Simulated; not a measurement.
# Rb2TeCl6, PBE: a self-consistent calculation at fixed positions

Program: an electronic-structure code (development build), plane waves with its own PAW datasets. The cell matches entry 1010397 of the Crystallography Open Database, at 0.989 times its volume per atom.

## Input

Lengths are in Å, energies in eV and positions fractional. Keys for the starting density, mixing and convergence are left out.

```yaml
crystal:
  lattice:
    - [0.0, 5.092337, 5.092337]
    - [5.092337, 0.0, 5.092337]
    - [5.092337, 5.092337, 0.0]
  atoms:
    - { symbol: Rb, position: [0.25, 0.25, 0.25] }
    - { symbol: Rb, position: [0.75, 0.75, 0.75] }
    - { symbol: Te, position: [0.0, 0.0, 0.0] }
    - { symbol: Cl, position: [0.76, 0.24, 0.24] }
    - { symbol: Cl, position: [0.24, 0.76, 0.24] }
    - { symbol: Cl, position: [0.24, 0.76, 0.76] }
    - { symbol: Cl, position: [0.76, 0.24, 0.76] }
    - { symbol: Cl, position: [0.24, 0.24, 0.76] }
    - { symbol: Cl, position: [0.76, 0.76, 0.24] }
kpoints:
  mp_grid: { grid: [3, 3, 3], shift: [0.0, 0.0, 0.0] }
magnetization:
  spin_polarized: false
scf:
  occupations: { method: gaussian, width: 0.1379 }
  lower_state_search: "off"
hamiltonian:
  pseudopotentials: { kind: paw }
  xc: pbe
basis:
  ecutwfc: 420
```

## Result

- Free energy: -20002.6643 eV per cell, -2222.5183 eV per atom (its zero depends on the PAW datasets)
- Energy extrapolated to zero smearing: -20002.6643 eV per cell
- Valence electrons: 76
- k-points at the start of the run: 4
- Spin: not polarised

Electrons near each atom are the smooth valence density's integral over a sphere (radii in Å: Rb 1.40, Te 1.40, Cl 1.28). The spheres may overlap, only waves up to 11 Å⁻¹ are summed, and the values aren't ionic charges.

| Atom | Electrons |
|---|---|
| Rb 1 | 7.44 |
| Rb 2 | 7.44 |
| Te 3 | 14.10 |
| Cl 4 | 6.25 |
| Cl 5 | 6.25 |
| Cl 6 | 6.25 |
| Cl 7 | 6.25 |
| Cl 8 | 6.25 |
| Cl 9 | 6.25 |

Long-wave Fourier components of the smooth valence density, as its integral over the cell times exp(-iG·r), in electrons:

| h k l | d, Å | Re | Im |
|---|---|---|---|
| 0 0 1 | 5.880 | 15.5 | 0.00 |
| 0 1 0 | 5.880 | 15.5 | 0.00 |
| 1 0 0 | 5.880 | 15.5 | 0.00 |
| 1 1 1 | 5.880 | 15.5 | 0.00 |
| 0 1 1 | 5.092 | 10.8 | 0.00 |
| 1 0 1 | 5.092 | 10.8 | 0.00 |
| 1 1 0 | 5.092 | 10.8 | 0.00 |
| 0 1 -1 | 3.601 | 12.0 | 0.00 |
| 1 0 -1 | 3.601 | 12.0 | 0.00 |
| 1 1 2 | 3.601 | 12.0 | 0.00 |
| 1 2 1 | 3.601 | 12.0 | 0.00 |
| 1 -1 0 | 3.601 | 12.0 | 0.00 |
| 2 1 1 | 3.601 | 12.0 | 0.00 |
| 0 1 2 | 3.071 | 8.92 | 0.00 |

This state isn't known to be the ground state.
